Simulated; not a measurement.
# CoF6Cs2, r2SCAN: a self-consistent calculation at fixed positions

Program: an electronic-structure code (development build), plane waves with its own PAW datasets. The cell is a known structure type with other elements put in, at an estimated volume. It was generated, and needn't be a real material.

## Input

Lengths are in Å, energies in eV and positions fractional. Keys for the starting density, mixing and convergence are left out.

```yaml
crystal:
  lattice:
    - [6.281385, 0.0, 0.0]
    - [-3.140692, 5.439841, 0.0]
    - [0.0, 0.0, 4.94153]
  atoms:
    - { symbol: Co, position: [0.0, 0.0, 0.0] }
    - { symbol: F, position: [0.3027, 0.15135, 0.2165] }
    - { symbol: F, position: [0.84865, 0.15135, 0.2165] }
    - { symbol: F, position: [0.84865, 0.6973, 0.2165] }
    - { symbol: F, position: [0.15135, 0.3027, 0.7835] }
    - { symbol: F, position: [0.15135, 0.84865, 0.7835] }
    - { symbol: F, position: [0.6973, 0.84865, 0.7835] }
    - { symbol: Cs, position: [0.3333, 0.6667, 0.30027] }
    - { symbol: Cs, position: [0.6667, 0.3333, 0.69973] }
kpoints:
  mp_grid: { grid: [4, 4, 4], shift: [0.0, 0.0, 0.0] }
magnetization:
  spin_polarized: false
scf:
  occupations: { method: methfessel_paxton, width: 0.0805 }
  lower_state_search: "off"
hamiltonian:
  pseudopotentials: { kind: paw }
  xc: r2scan
basis:
  ecutwfc: 500
```

## Result

- Free energy: -21365.6808 eV per cell, -2373.9645 eV per atom (its zero depends on the PAW datasets)
- Energy extrapolated to zero smearing: -21365.6771 eV per cell
- Valence electrons: 77
- k-points at the start of the run: 24
- Spin: not polarised

Electrons near each atom are the smooth valence density's integral over a sphere (radii in Å: Co 1.39, F 0.96, Cs 1.40). The spheres may overlap, only waves up to 11 Å⁻¹ are summed, and the values aren't ionic charges.

| Atom | Electrons |
|---|---|
| Co 1 | 16.77 |
| F 2 | 6.63 |
| F 3 | 6.63 |
| F 4 | 6.63 |
| F 5 | 6.63 |
| F 6 | 6.63 |
| F 7 | 6.63 |
| Cs 8 | 6.67 |
| Cs 9 | 6.67 |

Long-wave Fourier components of the smooth valence density, as the integral over the cell of the density times exp(-iG·r), in electrons:

| h k l | d, Å | Re | Im |
|---|---|---|---|
| 0 1 0 | 5.440 | 19.8 | 0.00 |
| 1 0 0 | 5.440 | 19.8 | 0.00 |
| 1 -1 0 | 5.440 | 19.8 | 0.00 |
| 0 0 1 | 4.941 | 19.1 | 0.00 |
| 1 0 1 | 3.658 | 17.7 | 0.00 |
| 1 0 -1 | 3.658 | 15.5 | 0.00 |
| 0 1 1 | 3.658 | 15.5 | 0.00 |
| 0 1 -1 | 3.658 | 17.7 | 0.00 |
| 1 -1 1 | 3.658 | 15.5 | 0.00 |
| 1 -1 -1 | 3.658 | 17.7 | 0.00 |
| 1 1 0 | 3.141 | 8.69 | 0.00 |
| 2 -1 0 | 3.141 | 8.69 | 0.00 |
| 1 -2 0 | 3.141 | 8.69 | 0.00 |
| 0 2 0 | 2.720 | -5.64 | 0.00 |

This state isn't known to be the ground state. Spin polarisation was switched off, and a magnetic state may lie much lower.
